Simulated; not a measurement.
# Ti4O6, PBE0: a self-consistent calculation at fixed positions

Program: an electronic-structure code (development build), plane waves with its own PAW datasets. The cell is strained, with displaced atoms. It was generated, and needn't be a real material.

## Input

Lengths are in Å, energies in eV and positions fractional. Keys for the starting density, mixing and convergence are left out.

```yaml
crystal:
  lattice:
    - [5.37927758, 0.0031701, 0.00032195]
    - [2.94579326, 4.48797944, 0.00068373]
    - [2.9443302, 1.58872389, 4.15890363]
  atoms:
    - { symbol: Ti, position: [0.08736843, 0.10494631, 0.10164186] }
    - { symbol: Ti, position: [0.39877507, 0.3938785, 0.40038439] }
    - { symbol: Ti, position: [0.89715445, 0.89705972, 0.91199928] }
    - { symbol: Ti, position: [0.58772915, 0.59992437, 0.60605555] }
    - { symbol: O, position: [0.70591348, 0.81149931, 0.23210904] }
    - { symbol: O, position: [0.25339155, 0.69364727, 0.79919595] }
    - { symbol: O, position: [0.80351569, 0.25078182, 0.6931815] }
    - { symbol: O, position: [0.29506648, 0.21271297, 0.74062585] }
    - { symbol: O, position: [0.74851743, 0.30030574, 0.19538087] }
    - { symbol: O, position: [0.20307471, 0.75541328, 0.29113803] }
kpoints:
  mp_grid: { grid: [3, 3, 3], shift: [0, 0, 0] }
magnetization:
  spin_polarized: false
scf:
  occupations: { method: fermi_dirac }
hamiltonian:
  pseudopotentials: { kind: paw }
  xc: pbe0
basis:
  ecutwfc: 420
```

## Result

The hybrid ran on the mesh above. Its free energy and density were then corrected to a 4×4×4 mesh, by adding the change that a PBE run showed between the two meshes.

- Free energy: -13378.7030 eV per cell, -1337.8703 eV per atom (its zero depends on the PAW datasets)
- Valence electrons: 84
- k-points at the start of the run: 14
- Spin: not polarised

Electrons near each atom are the smooth valence density's integral over a sphere (radii in Å: Ti 1.40, O 0.95). The spheres may overlap, only waves up to 11 Å⁻¹ are summed, and the values aren't ionic charges.

| Atom | Electrons |
|---|---|
| Ti 1 | 16.07 |
| Ti 2 | 16.11 |
| Ti 3 | 16.42 |
| Ti 4 | 15.78 |
| O 5 | 6.68 |
| O 6 | 6.59 |
| O 7 | 6.42 |
| O 8 | 6.57 |
| O 9 | 6.59 |
| O 10 | 6.45 |

Long-wave Fourier components of the smooth valence density, as its integral over the cell times exp(-iG·r), in electrons:

| h k l | d, Å | Re | Im |
|---|---|---|---|
| 1 1 1 | 4.488 | 0.73 | 0.23 |
| 1 0 0 | 4.199 | 0.18 | 0.02 |
| 0 1 0 | 4.191 | -0.15 | -0.68 |
| 0 0 1 | 4.159 | 0.99 | -0.40 |
| 1 0 1 | 3.685 | 20.8 | 0.80 |
| 1 1 0 | 3.685 | 20.1 | 1.05 |
| 0 1 1 | 3.680 | 19.3 | -0.20 |
| 2 1 1 | 2.683 | -28.3 | -1.06 |
| 1 2 1 | 2.677 | -29.0 | -0.49 |
| 1 1 2 | 2.660 | -28.4 | 0.14 |
| 1 -1 0 | 2.551 | 17.3 | 1.69 |
| 1 0 -1 | 2.536 | 16.7 | 2.38 |
| 0 1 -1 | 2.534 | 16.9 | 2.75 |
| 2 2 1 | 2.302 | -0.43 | 0.56 |

This state isn't known to be the ground state.
